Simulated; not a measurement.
# Ga8RuSn2, a composed functional: a self-consistent calculation at fixed positions

Program: an electronic-structure code (development build), plane waves with its own PAW datasets. The cell is a known structure type with other elements put in, at an estimated volume. It was generated, and needn't be a real material.

## Input

Lengths are in Å, energies in eV and positions fractional. Keys for the starting density, mixing and convergence are left out.

```yaml
crystal:
  lattice:
    - [4.31163, 0.0, 0.0]
    - [0.0, 4.31163, 0.0]
    - [0.0, 0.0, 11.107251]
  atoms:
    - { symbol: Ga, position: [0.0, 0.5, 0.882] }
    - { symbol: Ga, position: [0.5, 0.0, 0.882] }
    - { symbol: Ga, position: [0.0, 0.5, 0.118] }
    - { symbol: Ga, position: [0.5, 0.0, 0.118] }
    - { symbol: Ga, position: [0.0, 0.5, 0.5] }
    - { symbol: Ga, position: [0.5, 0.0, 0.5] }
    - { symbol: Ru, position: [0.0, 0.0, 0.0] }
    - { symbol: Sn, position: [0.0, 0.0, 0.6921] }
    - { symbol: Sn, position: [0.0, 0.0, 0.3079] }
    - { symbol: Ga, position: [0.5, 0.5, 0.704] }
    - { symbol: Ga, position: [0.5, 0.5, 0.296] }
kpoints:
  mp_grid: { grid: [4, 4, 2], shift: [0.5, 0.5, 0.0] }
magnetization:
  spin_polarized: false
scf:
  occupations: { method: fermi_dirac }
  lower_state_search: "off"
hamiltonian:
  pseudopotentials: { kind: paw }
  xc: { exchange: r2scan, correlation: pbesol }
basis:
  ecutwfc: 500
```

## Result

- Free energy: -48354.9174 eV per cell, -4395.9016 eV per atom (its zero depends on the PAW datasets)
- Energy extrapolated to zero smearing: -48354.8376 eV per cell
- Valence electrons: 148
- k-points at the start of the run: 6
- Spin: not polarised

Electrons near each atom are the smooth valence density's integral over a sphere (radii in Å: Ga 1.40, Ru 1.40, Sn 1.40). The spheres may overlap, only waves up to 11 Å⁻¹ are summed, and the values aren't ionic charges.

| Atom | Electrons |
|---|---|
| Ga 1 | 12.10 |
| Ga 2 | 12.10 |
| Ga 3 | 12.10 |
| Ga 4 | 12.10 |
| Ga 5 | 11.86 |
| Ga 6 | 11.86 |
| Ru 7 | 15.54 |
| Sn 8 | 12.16 |
| Sn 9 | 12.16 |
| Ga 10 | 11.90 |
| Ga 11 | 11.90 |

Long-wave Fourier components of the smooth valence density, as its integral over the cell times exp(-iG·r), in electrons:

| h k l | d, Å | Re | Im |
|---|---|---|---|
| 0 0 1 | 11.107 | 10.7 | 0.00 |
| 0 0 2 | 5.554 | 4.18 | 0.00 |
| 0 1 0 | 4.312 | 12.0 | 0.00 |
| 1 0 0 | 4.312 | 12.0 | 0.00 |
| 0 1 1 | 4.019 | 10.9 | 0.00 |
| 0 1 -1 | 4.019 | 10.9 | 0.00 |
| 1 0 1 | 4.019 | 10.9 | 0.00 |
| 1 0 -1 | 4.019 | 10.9 | 0.00 |
| 0 0 3 | 3.702 | -0.80 | 0.00 |
| 0 1 2 | 3.406 | 13.6 | 0.00 |
| 0 1 -2 | 3.406 | 13.6 | 0.00 |
| 1 0 2 | 3.406 | 13.6 | 0.00 |
| 1 0 -2 | 3.406 | 13.6 | 0.00 |
| 1 1 0 | 3.049 | -10.3 | 0.00 |

This state isn't known to be the ground state.
